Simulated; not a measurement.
# BiRbF6, a composed functional: a self-consistent calculation at fixed positions

Program: an electronic-structure code (development build), plane waves with its own PAW datasets. The cell is disordered. It was generated, and needn't be a real material.

## Input

Lengths are in Å, energies in eV and positions fractional. Keys for the starting density, mixing and convergence are left out.

```yaml
crystal:
  lattice:
    - [5.56618, -1.094717, -0.467698]
    - [0.631378, 4.456693, 0.204469]
    - [-0.368635, 0.644399, 5.522776]
  atoms:
    - { symbol: Bi, position: [0.360754, 0.047525, 0.433767] }
    - { symbol: Rb, position: [0.714296, 0.693839, 0.066086] }
    - { symbol: F, position: [0.334244, 0.157992, 0.875858] }
    - { symbol: F, position: [0.758422, 0.229017, 0.672684] }
    - { symbol: F, position: [0.540159, 0.537512, 0.555687] }
    - { symbol: F, position: [0.168129, 0.378774, 0.052486] }
    - { symbol: F, position: [0.91639, 0.606244, 0.611458] }
    - { symbol: F, position: [0.929839, 0.021431, 0.492842] }
kpoints:
  mp_grid: { grid: [3, 4, 4], shift: [0.5, 0.5, 0.0] }
magnetization:
  spin_polarized: false
scf:
  occupations: { method: fermi_dirac, width: 0.0487 }
  lower_state_search: "off"
hamiltonian:
  pseudopotentials: { kind: paw }
  xc: { exchange: r2scan, correlation: pbe }
basis:
  ecutwfc: 500
```

## Result

- Free energy: -20536.7242 eV per cell, -2567.0905 eV per atom (its zero depends on the PAW datasets)
- Energy extrapolated to zero smearing: -20536.7019 eV per cell
- Valence electrons: 66
- k-points at the start of the run: 24
- Spin: not polarised

Electrons near each atom are the smooth valence density's integral over a sphere (radii in Å: Bi 1.40, Rb 1.40, F 0.96). The spheres may overlap, only waves up to 11 Å⁻¹ are summed, and the values aren't ionic charges.

| Atom | Electrons |
|---|---|
| Bi 1 | 12.22 |
| Rb 2 | 7.46 |
| F 3 | 6.61 |
| F 4 | 6.57 |
| F 5 | 6.68 |
| F 6 | 6.62 |
| F 7 | 6.49 |
| F 8 | 6.58 |

Long-wave Fourier components of the smooth valence density, as its integral over the cell times exp(-iG·r), in electrons:

| h k l | d, Å | Re | Im |
|---|---|---|---|
| 1 0 0 | 5.608 | -3.52 | 0.43 |
| 0 0 1 | 5.437 | -14.1 | 7.16 |
| 0 1 0 | 4.452 | 2.68 | -8.83 |
| 1 0 -1 | 4.264 | 8.03 | -7.38 |
| 0 1 1 | 3.714 | -3.32 | -4.80 |
| 1 0 1 | 3.621 | -5.28 | -5.49 |
| 1 -1 0 | 3.543 | 8.61 | -9.61 |
| 1 1 0 | 3.433 | -12.2 | -5.75 |
| 1 -1 -1 | 3.314 | -0.36 | 12.5 |
| 0 1 -1 | 3.226 | -12.7 | 1.77 |
| 1 1 1 | 2.917 | -15.9 | 7.67 |
| 1 1 -1 | 2.889 | -12.1 | -1.50 |
| 2 0 0 | 2.804 | -4.54 | 12.1 |
| 0 0 2 | 2.718 | 18.3 | -7.42 |

This state isn't known to be the ground state.
